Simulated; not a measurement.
# Ga2Tb, r2SCAN: a self-consistent calculation at fixed positions

Program: an electronic-structure code (development build), plane waves with its own PAW datasets. The cell matches entry 1527395 of the Crystallography Open Database, at 0.972 times its volume per atom.

## Input

Lengths are in Å, energies in eV and positions fractional. Keys for the starting density, mixing and convergence are left out.

```yaml
crystal:
  lattice:
    - [4.140134, 0.0, 0.0]
    - [-2.070067, 3.585465, 0.0]
    - [0.0, 0.0, 3.976707]
  atoms:
    - { symbol: Ga, position: [0.3333, 0.6667, 0.5] }
    - { symbol: Ga, position: [0.6666, 0.3333, 0.5] }
    - { symbol: Tb, position: [0.0, 0.0, 0.0] }
kpoints:
  mp_grid: { grid: [5, 5, 5], shift: [0.0, 0.0, 0.0] }
magnetization:
  spin_polarized: false
scf:
  occupations: { method: fermi_dirac }
hamiltonian:
  pseudopotentials: { kind: paw }
  xc: r2scan
basis:
  ecutwfc: 500
```

## Result

- Free energy: -17533.8690 eV per cell, -5844.6230 eV per atom (its zero depends on the PAW datasets)
- Energy extrapolated to zero smearing: -17533.8067 eV per cell
- Valence electrons: 45
- k-points at the start of the run: 63 (the crystal's symmetry wasn't imposed)
- Spin: not polarised

Electrons near each atom are the smooth valence density's integral over a sphere (radii in Å: Ga 1.40, Tb 1.40). The spheres may overlap, only waves up to 11 Å⁻¹ are summed, and the values aren't ionic charges.

| Atom | Electrons |
|---|---|
| Ga 1 | 12.40 |
| Ga 2 | 12.40 |
| Tb 3 | 16.93 |

Long-wave Fourier components of the smooth valence density, as its integral over the cell times exp(-iG·r), in electrons:

| h k l | d, Å | Re | Im |
|---|---|---|---|
| 0 0 1 | 3.977 | -6.89 | 0.00 |
| 0 1 0 | 3.586 | 3.04 | 0.00 |
| 1 0 0 | 3.586 | 3.04 | 0.00 |
| 1 -1 0 | 3.586 | 3.04 | 0.00 |
| 0 1 1 | 2.663 | 19.0 | 0.00 |
| 0 1 -1 | 2.663 | 18.9 | 0.00 |
| 1 0 1 | 2.663 | 19.0 | 0.00 |
| 1 0 -1 | 2.663 | 19.0 | 0.00 |
| 1 -1 1 | 2.663 | 19.0 | 0.00 |
| 1 -1 -1 | 2.663 | 19.0 | 0.00 |
| 1 1 0 | 2.070 | 22.2 | 0.00 |
| 1 -2 0 | 2.070 | 22.2 | 0.00 |
| 2 -1 0 | 2.070 | 22.2 | 0.01 |
| 0 0 2 | 1.988 | 21.4 | 0.00 |

This state isn't known to be the ground state.
